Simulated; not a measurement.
# DyPt, r2SCAN +U: a self-consistent calculation at fixed positions

Program: an electronic-structure code (development build), plane waves with its own PAW datasets. The cell is a known structure type with other elements put in, at an estimated volume. It was generated, and needn't be a real material.

## Input

Lengths are in Å, energies in eV and positions fractional. Keys for the starting density, mixing and convergence are left out.

```yaml
crystal:
  lattice:
    - [0.0, 2.661898, 2.661898]
    - [2.661898, 0.0, 2.661898]
    - [2.661898, 2.661898, 0.0]
  atoms:
    - { symbol: Dy, position: [0.0, 0.0, 0.0] }
    - { symbol: Pt, position: [0.5, 0.5, 0.5] }
kpoints:
  mp_grid: { grid: [6, 6, 6], shift: [0.0, 0.0, 0.0] }
magnetization:
  spin_polarized: false
scf:
  occupations: { method: fermi_dirac }
hamiltonian:
  pseudopotentials: { kind: paw }
  xc: r2scan
  hubbard:
    projectors: all-electron-ortho-atomic
    sites: [{ species: Pt, l: d, u_eff: 7.22 }]
basis:
  ecutwfc: 500
```

## Result

- Free energy: -23148.7833 eV per cell, -11574.3917 eV per atom (its zero depends on the PAW datasets)
- Energy extrapolated to zero smearing: -23148.6407 eV per cell
- Valence electrons: 38
- k-points at the start of the run: 112 (the crystal's symmetry wasn't imposed)
- Spin: not polarised

Electrons near each atom are the smooth valence density's integral over a sphere (radii in Å: Dy 1.40, Pt 1.40). The spheres may overlap, only waves up to 11 Å⁻¹ are summed, and the values aren't ionic charges.

| Atom | Electrons |
|---|---|
| Dy 1 | 18.23 |
| Pt 2 | 17.60 |

Eigenvalues of the Hubbard occupation matrices (for one spin):

- Pt 2 5d: 0.92 0.92 0.92 0.93 0.94

Long-wave Fourier components of the smooth valence density, as the integral over the cell of the density times exp(-iG·r), in electrons:

| h k l | d, Å | Re | Im |
|---|---|---|---|
| 0 0 1 | 3.074 | 1.55 | 0.00 |
| 0 1 0 | 3.074 | 1.55 | 0.00 |
| 1 0 0 | 3.074 | 1.55 | 0.00 |
| 1 1 1 | 3.074 | 1.55 | 0.00 |
| 0 1 1 | 2.662 | 21.3 | 0.00 |
| 1 0 1 | 2.662 | 21.3 | 0.00 |
| 1 1 0 | 2.662 | 21.3 | 0.00 |
| 0 1 -1 | 1.882 | 13.7 | 0.00 |
| 1 0 -1 | 1.882 | 13.7 | 0.00 |
| 1 1 2 | 1.882 | 13.7 | 0.00 |
| 1 2 1 | 1.882 | 13.7 | 0.00 |
| 1 -1 0 | 1.882 | 13.7 | 0.00 |
| 2 1 1 | 1.882 | 13.7 | 0.00 |
| 0 1 2 | 1.605 | 2.25 | 0.00 |

This state isn't known to be the ground state. Spin polarisation was switched off, and a magnetic state may lie much lower.
